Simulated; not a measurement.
# ThPb3, a composed functional: a self-consistent calculation at fixed positions

Program: an electronic-structure code (development build), plane waves with its own PAW datasets. The cell is a known structure type with other elements put in, at an estimated volume. It was generated, and needn't be a real material.

## Input

Lengths are in Å, energies in eV and positions fractional. Keys for the starting density, mixing and convergence are left out.

```yaml
crystal:
  lattice:
    - [5.003636, 0.0, 0.0]
    - [0.0, 5.003636, 0.0]
    - [0.0, 0.0, 5.003636]
  atoms:
    - { symbol: Th, position: [0.0, 0.0, 0.0] }
    - { symbol: Pb, position: [0.0, 0.5, 0.5] }
    - { symbol: Pb, position: [0.5, 0.0, 0.5] }
    - { symbol: Pb, position: [0.5, 0.5, 0.0] }
kpoints:
  mp_grid: { grid: [2, 2, 2], shift: [0, 0, 0] }
magnetization:
  spin_polarized: false
scf:
  occupations: { method: methfessel_paxton, width: 0.0976 }
hamiltonian:
  pseudopotentials: { kind: paw }
  xc: { exchange: pbesol, correlation: pbesol, exx: { coeff: 0.373 } }
basis:
  ecutwfc: 420
```

## Result

The hybrid ran on the mesh above. Its free energy and density were then corrected to a 4×4×4 mesh, by adding the change that a PBEsol run showed between the two meshes.

- Free energy: -48583.3403 eV per cell, -12145.8351 eV per atom (its zero depends on the PAW datasets)
- Valence electrons: 54
- k-points at the start of the run: 4
- Spin: not polarised

Electrons near each atom are the smooth valence density's integral over a sphere (radii in Å: Th 1.40, Pb 1.40). The spheres may overlap, only waves up to 11 Å⁻¹ are summed, and the values aren't ionic charges.

| Atom | Electrons |
|---|---|
| Th 1 | 8.28 |
| Pb 2 | 12.04 |
| Pb 3 | 12.04 |
| Pb 4 | 12.04 |

Long-wave Fourier components of the smooth valence density, as its integral over the cell times exp(-iG·r), in electrons:

| h k l | d, Å | Re | Im |
|---|---|---|---|
| 0 0 1 | 5.004 | -3.37 | 0.00 |
| 0 1 0 | 5.004 | -3.37 | 0.00 |
| 1 0 0 | 5.004 | -3.37 | 0.00 |
| 0 1 1 | 3.538 | -3.94 | 0.00 |
| 0 1 -1 | 3.538 | -3.94 | 0.00 |
| 1 0 1 | 3.538 | -3.94 | 0.00 |
| 1 0 -1 | 3.538 | -3.94 | 0.00 |
| 1 1 0 | 3.538 | -3.94 | 0.00 |
| 1 -1 0 | 3.538 | -3.94 | 0.00 |
| 1 1 1 | 2.889 | 24.9 | 0.00 |
| 1 1 -1 | 2.889 | 24.9 | 0.00 |
| 1 -1 1 | 2.889 | 24.9 | 0.00 |
| 1 -1 -1 | 2.889 | 24.9 | 0.00 |
| 0 0 2 | 2.502 | 20.4 | 0.00 |

This state isn't known to be the ground state.
